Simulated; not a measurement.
# Si4Hf4Pt4, revPBE: a self-consistent calculation at fixed positions

Program: an electronic-structure code (development build), plane waves with its own PAW datasets. The cell is a slab in vacuum. It was generated, and needn't be a real material.

## Input

Lengths are in Å, energies in eV and positions fractional. Keys for the starting density, mixing and convergence are left out.

```yaml
crystal:
  lattice:
    - [6.636397, 0.0, 0.0]
    - [-0.025139, 3.788137, 0.0]
    - [0.0, 0.0, 23.5031527]
  atoms:
    - { symbol: Si, position: [0.72483, 0.228716, 0.62704876] }
    - { symbol: Si, position: [0.72891, 0.773448, 0.46077993] }
    - { symbol: Si, position: [0.239739, 0.201238, 0.38468673] }
    - { symbol: Si, position: [0.227495, 0.688043, 0.54094206] }
    - { symbol: Hf, position: [0.962395, 0.217278, 0.49049243] }
    - { symbol: Hf, position: [0.45311, 0.720825, 0.63834639] }
    - { symbol: Hf, position: [0.506021, 0.269225, 0.52662558] }
    - { symbol: Hf, position: [0.991653, 0.729027, 0.36165361] }
    - { symbol: Pt, position: [0.099198, 0.215554, 0.59767302] }
    - { symbol: Pt, position: [0.408105, 0.743839, 0.43196863] }
    - { symbol: Pt, position: [0.635369, 0.275914, 0.40423128] }
    - { symbol: Pt, position: [0.84868, 0.695331, 0.56007821] }
kpoints:
  mp_grid: { grid: [3, 5, 1], shift: [0.5, 0.0, 0.0] }
magnetization:
  spin_polarized: false
scf:
  occupations: { method: fermi_dirac }
  lower_state_search: "off"
hamiltonian:
  pseudopotentials: { kind: paw }
  xc: revpbe
efield:
  axis: 3
  dipole_correction: true
basis:
  ecutwfc: 420
```

## Result

- Free energy: -115605.5045 eV per cell, -9633.7920 eV per atom (its zero depends on the PAW datasets)
- Energy extrapolated to zero smearing: -115605.3788 eV per cell
- Valence electrons: 192
- k-points at the start of the run: 8
- Spin: not polarised

Electrons near each atom are the smooth valence density's integral over a sphere (radii in Å: Si 1.40, Hf 1.40, Pt 1.40). The spheres may overlap, only waves up to 11 Å⁻¹ are summed, and the values aren't ionic charges.

| Atom | Electrons |
|---|---|
| Si 1 | 3.55 |
| Si 2 | 4.47 |
| Si 3 | 3.68 |
| Si 4 | 3.89 |
| Hf 5 | 24.34 |
| Hf 6 | 23.87 |
| Hf 7 | 24.10 |
| Hf 8 | 23.83 |
| Pt 9 | 17.20 |
| Pt 10 | 17.46 |
| Pt 11 | 17.32 |
| Pt 12 | 17.41 |

Long-wave Fourier components of the smooth valence density, as its integral over the cell times exp(-iG·r), in electrons:

| h k l | d, Å | Re | Im |
|---|---|---|---|
| 0 0 1 | 23.503 | -160 | 2.36 |
| 0 0 2 | 11.752 | 83.4 | -4.30 |
| 0 0 3 | 7.834 | -7.40 | 5.88 |
| 1 0 0 | 6.636 | -1.62 | 7.89 |
| 1 0 1 | 6.386 | 8.75 | -26.9 |
| 1 0 -1 | 6.386 | -5.70 | 8.78 |
| 0 0 4 | 5.876 | -30.7 | -7.59 |
| 1 0 2 | 5.779 | -10.5 | 28.4 |
| 1 0 -2 | 5.779 | 8.47 | -5.58 |
| 1 0 3 | 5.064 | 4.30 | -8.23 |
| 1 0 -3 | 5.064 | -5.12 | -16.8 |
| 0 0 5 | 4.701 | 24.0 | 9.71 |
| 1 0 4 | 4.399 | 7.82 | -18.4 |
| 1 0 -4 | 4.399 | -1.85 | 39.5 |

This state isn't known to be the ground state.
